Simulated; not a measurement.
# VSi3, a composed functional: a self-consistent calculation at fixed positions

Program: an electronic-structure code (development build), plane waves with its own PAW datasets. The cell is a known structure type with other elements put in, at an estimated volume. It was generated, and needn't be a real material.

## Input

Lengths are in Å, energies in eV and positions fractional. Keys for the starting density, mixing and convergence are left out.

```yaml
crystal:
  lattice:
    - [3.935014, 0.0, 0.0]
    - [0.0, 3.935014, 0.0]
    - [0.0, 0.0, 3.935014]
  atoms:
    - { symbol: V, position: [0.0, 0.0, 0.0] }
    - { symbol: Si, position: [0.0, 0.5, 0.5] }
    - { symbol: Si, position: [0.5, 0.0, 0.5] }
    - { symbol: Si, position: [0.5, 0.5, 0.0] }
kpoints:
  mp_grid: { grid: [3, 3, 3], shift: [0, 0, 0] }
magnetization:
  spin_polarized: false
scf:
  occupations: { method: fermi_dirac, width: 0.0587 }
hamiltonian:
  pseudopotentials: { kind: paw }
  xc:
    exchange: hjs_pbesol
    correlation: pbesol
    exx: { coeff: 0.197, omega: 0.285 }
basis:
  ecutwfc: 420
```

## Result

The hybrid ran on the mesh above. Its free energy and density were then corrected to a 5×5×5 mesh, by adding the change that a PBEsol run showed between the two meshes.

- Free energy: -4764.4648 eV per cell, -1191.1162 eV per atom (its zero depends on the PAW datasets)
- Valence electrons: 25
- k-points at the start of the run: 4
- Spin: not polarised

Electrons near each atom are the smooth valence density's integral over a sphere (radii in Å: V 1.40, Si 1.40). The spheres may overlap, only waves up to 11 Å⁻¹ are summed, and the values aren't ionic charges.

| Atom | Electrons |
|---|---|
| V 1 | 12.10 |
| Si 2 | 3.30 |
| Si 3 | 3.30 |
| Si 4 | 3.30 |

Long-wave Fourier components of the smooth valence density, as its integral over the cell times exp(-iG·r), in electrons:

| h k l | d, Å | Re | Im |
|---|---|---|---|
| 0 0 1 | 3.935 | 7.95 | 0.00 |
| 0 1 0 | 3.935 | 7.95 | 0.00 |
| 1 0 0 | 3.935 | 7.95 | 0.00 |
| 0 1 1 | 2.783 | 7.00 | 0.00 |
| 0 1 -1 | 2.783 | 7.00 | 0.00 |
| 1 0 1 | 2.783 | 7.00 | 0.00 |
| 1 0 -1 | 2.783 | 7.00 | 0.00 |
| 1 1 0 | 2.783 | 7.00 | 0.00 |
| 1 -1 0 | 2.783 | 7.00 | 0.00 |
| 1 1 1 | 2.272 | 7.21 | 0.00 |
| 1 1 -1 | 2.272 | 7.21 | 0.00 |
| 1 -1 1 | 2.272 | 7.21 | 0.00 |
| 1 -1 -1 | 2.272 | 7.21 | 0.00 |
| 0 0 2 | 1.968 | 5.44 | 0.00 |

This state isn't known to be the ground state.
